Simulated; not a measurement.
# CeO3V, r2SCAN: a self-consistent calculation at fixed positions

Program: an electronic-structure code (development build), plane waves with its own PAW datasets. The cell is strained, with displaced atoms. It was generated, and needn't be a real material.

## Input

Lengths are in Å, energies in eV and positions fractional. Keys for the starting density, mixing and convergence are left out.

```yaml
crystal:
  lattice:
    - [3.977752, -0.054341, -0.019116]
    - [-0.054341, 3.804633, 0.023407]
    - [-0.019116, 0.023407, 3.917071]
  atoms:
    - { symbol: Ce, position: [0.996503, 0.010715, 0.010537] }
    - { symbol: O, position: [0.494741, 0.513152, 0.956315] }
    - { symbol: O, position: [0.007103, 0.500538, 0.518863] }
    - { symbol: O, position: [0.495945, 0.985313, 0.503928] }
    - { symbol: V, position: [0.501811, 0.498086, 0.518824] }
kpoints:
  mp_grid: { grid: [5, 5, 5], shift: [0.5, 0.0, 0.0] }
magnetization:
  spin_polarized: false
scf:
  occupations: { method: fermi_dirac, width: 0.0137 }
  lower_state_search: standard
hamiltonian:
  pseudopotentials: { kind: paw }
  xc: r2scan
basis:
  ecutwfc: 500
```

## Result

- Free energy: -11219.0516 eV per cell, -2243.8103 eV per atom (its zero depends on the PAW datasets)
- Energy extrapolated to zero smearing: -11219.0466 eV per cell
- Valence electrons: 43
- k-points at the start of the run: 63
- Spin: not polarised

Electrons near each atom are the smooth valence density's integral over a sphere (radii in Å: Ce 1.40, O 0.95, V 1.40). The spheres may overlap, only waves up to 11 Å⁻¹ are summed, and the values aren't ionic charges.

| Atom | Electrons |
|---|---|
| Ce 1 | 9.21 |
| O 2 | 5.82 |
| O 3 | 5.75 |
| O 4 | 5.79 |
| V 5 | 13.77 |

Long-wave Fourier components of the smooth valence density, as the integral over the cell of the density times exp(-iG·r), in electrons:

| h k l | d, Å | Re | Im |
|---|---|---|---|
| 1 0 0 | 3.976 | -8.25 | -0.27 |
| 0 0 1 | 3.917 | -8.42 | 2.84 |
| 0 1 0 | 3.803 | -8.32 | 0.35 |
| 1 0 -1 | 2.804 | 7.71 | 2.15 |
| 1 -1 0 | 2.788 | 7.53 | 1.15 |
| 1 0 1 | 2.777 | 7.72 | -1.80 |
| 0 1 1 | 2.745 | 7.38 | -2.99 |
| 0 1 -1 | 2.712 | 7.46 | 2.48 |
| 1 1 0 | 2.711 | 7.28 | -0.68 |
| 1 -1 -1 | 2.288 | 6.71 | -0.69 |
| 1 -1 1 | 2.255 | 6.33 | 1.45 |
| 1 1 1 | 2.231 | 6.33 | 1.04 |
| 1 1 -1 | 2.227 | 6.26 | -1.10 |
| 2 0 0 | 1.988 | 16.2 | 0.02 |

This state isn't known to be the ground state. Spin polarisation was switched off, and a magnetic state may lie much lower.
